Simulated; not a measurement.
# Na3F3O3Mo, PBE: a self-consistent calculation at fixed positions

Program: an electronic-structure code (development build), plane waves with its own PAW datasets. The cell is disordered. It was generated, and needn't be a real material.

## Input

Lengths are in Å, energies in eV and positions fractional. Keys for the starting density, mixing and convergence are left out.

```yaml
crystal:
  lattice:
    - [5.522222, -0.386991, 0.661598]
    - [-0.848025, 5.145142, -0.126969]
    - [0.904474, -0.241536, 5.421934]
  atoms:
    - { symbol: Na, position: [0.9725, 0.238389, 0.662143] }
    - { symbol: F, position: [0.056061, 0.588034, 0.140358] }
    - { symbol: F, position: [0.912747, 0.615508, 0.458485] }
    - { symbol: F, position: [0.155704, 0.177684, 0.207223] }
    - { symbol: O, position: [0.342713, 0.817931, 0.202509] }
    - { symbol: O, position: [0.509032, 0.43059, 0.673585] }
    - { symbol: O, position: [0.332132, 0.509822, 0.343896] }
    - { symbol: Mo, position: [0.75301, 0.710817, 0.936656] }
    - { symbol: Na, position: [0.367071, 0.942323, 0.766736] }
    - { symbol: Na, position: [0.672833, 0.222172, 0.248544] }
kpoints:
  mp_grid: { grid: [4, 4, 4], shift: [0.5, 0.0, 0.0] }
magnetization:
  spin_polarized: false
scf:
  occupations: { method: fermi_dirac }
  lower_state_search: "off"
hamiltonian:
  pseudopotentials: { kind: paw }
  xc: pbe
basis:
  ecutwfc: 420
```

## Result

- Free energy: -13527.4312 eV per cell, -1352.7431 eV per atom (its zero depends on the PAW datasets)
- Energy extrapolated to zero smearing: -13527.2794 eV per cell
- Valence electrons: 80
- k-points at the start of the run: 32
- Spin: not polarised

Electrons near each atom are the smooth valence density's integral over a sphere (radii in Å: Na 1.40, F 0.96, O 0.95, Mo 1.40). The spheres may overlap, only waves up to 11 Å⁻¹ are summed, and the values aren't ionic charges.

| Atom | Electrons |
|---|---|
| Na 1 | 8.27 |
| F 2 | 6.60 |
| F 3 | 6.60 |
| F 4 | 6.57 |
| O 5 | 5.29 |
| O 6 | 5.35 |
| O 7 | 5.24 |
| Mo 8 | 12.02 |
| Na 9 | 8.22 |
| Na 10 | 8.30 |

Long-wave Fourier components of the smooth valence density, as its integral over the cell times exp(-iG·r), in electrons:

| h k l | d, Å | Re | Im |
|---|---|---|---|
| 0 0 1 | 5.275 | 2.68 | -6.82 |
| 1 0 0 | 5.222 | 3.06 | 0.33 |
| 0 1 0 | 5.071 | -9.13 | 2.55 |
| 1 0 1 | 4.342 | -8.67 | -1.01 |
| 1 -1 0 | 4.107 | -4.70 | -4.21 |
| 0 1 -1 | 3.712 | 8.08 | 5.31 |
| 1 -1 1 | 3.691 | 3.30 | 6.88 |
| 0 1 1 | 3.602 | 3.21 | 16.1 |
| 1 1 0 | 3.300 | -6.11 | -8.61 |
| 1 0 -1 | 3.294 | 3.79 | 6.01 |
| 1 1 1 | 3.009 | 4.95 | -5.16 |
| 1 -1 -1 | 2.923 | 1.63 | -9.74 |
| 1 0 2 | 2.660 | 3.23 | 5.75 |
| 2 0 1 | 2.640 | -23.6 | 1.62 |

This state isn't known to be the ground state.
